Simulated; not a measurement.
# Cs2Cd2Cl6, a composed functional: a self-consistent calculation at fixed positions

Program: an electronic-structure code (development build), plane waves with its own PAW datasets. The cell is a known structure type with other elements put in, at an estimated volume. It was generated, and needn't be a real material.

## Input

Lengths are in Å, energies in eV and positions fractional. Keys for the starting density, mixing and convergence are left out.

```yaml
crystal:
  lattice:
    - [3.7567, 6.506794, 0.0]
    - [-3.7567, 6.506794, 0.0]
    - [0.0, 0.0, 6.44479]
  atoms:
    - { symbol: Cs, position: [0.3333, 0.3334, 0.75] }
    - { symbol: Cs, position: [0.6666, 0.6667, 0.25] }
    - { symbol: Cd, position: [0.0, 0.0, 0.0014] }
    - { symbol: Cd, position: [0.0, 0.0, 0.5014] }
    - { symbol: Cl, position: [0.1572, 0.6856, 0.2772] }
    - { symbol: Cl, position: [0.3144, 0.8428, 0.7772] }
    - { symbol: Cl, position: [0.1572, 0.1572, 0.2772] }
    - { symbol: Cl, position: [0.8428, 0.3144, 0.7772] }
    - { symbol: Cl, position: [0.6856, 0.1572, 0.2772] }
    - { symbol: Cl, position: [0.8428, 0.8428, 0.7772] }
kpoints:
  mp_grid: { grid: [3, 3, 3], shift: [0.0, 0.0, 0.0] }
magnetization:
  spin_polarized: false
scf:
  occupations: { method: gaussian, width: 0.0106 }
  lower_state_search: "off"
hamiltonian:
  pseudopotentials: { kind: paw }
  xc: { exchange: rpbe, correlation: none }
basis:
  ecutwfc: 420
```

## Result

- Free energy: -33989.1133 eV per cell, -3398.9113 eV per atom (its zero depends on the PAW datasets)
- Energy extrapolated to zero smearing: -33989.1133 eV per cell
- Valence electrons: 100
- k-points at the start of the run: 10
- Spin: not polarised

Electrons near each atom are the smooth valence density's integral over a sphere (radii in Å: Cs 1.40, Cd 1.40, Cl 1.28). The spheres may overlap, only waves up to 11 Å⁻¹ are summed, and the values aren't ionic charges.

| Atom | Electrons |
|---|---|
| Cs 1 | 6.66 |
| Cs 2 | 6.66 |
| Cd 3 | 18.69 |
| Cd 4 | 18.69 |
| Cl 5 | 6.25 |
| Cl 6 | 6.25 |
| Cl 7 | 6.25 |
| Cl 8 | 6.25 |
| Cl 9 | 6.25 |
| Cl 10 | 6.25 |

Long-wave Fourier components of the smooth valence density, as its integral over the cell times exp(-iG·r), in electrons:

| h k l | d, Å | Re | Im |
|---|---|---|---|
| 0 1 0 | 6.507 | 37.8 | 0.00 |
| 1 0 0 | 6.507 | 37.8 | 0.00 |
| 1 1 0 | 6.507 | 37.8 | 0.00 |
| 0 1 1 | 4.579 | 1.39 | 1.36 |
| 0 1 -1 | 4.579 | -1.39 | 1.37 |
| 1 0 1 | 4.579 | 1.39 | 1.37 |
| 1 0 -1 | 4.579 | -1.39 | 1.36 |
| 1 1 1 | 4.579 | -1.39 | -1.37 |
| 1 1 -1 | 4.579 | 1.39 | -1.37 |
| 1 -1 0 | 3.757 | 30.0 | 0.01 |
| 1 2 0 | 3.757 | 30.0 | 0.00 |
| 2 1 0 | 3.757 | 30.0 | 0.00 |
| 0 2 0 | 3.253 | 13.1 | 0.00 |
| 2 0 0 | 3.253 | 13.1 | 0.00 |

This state isn't known to be the ground state.
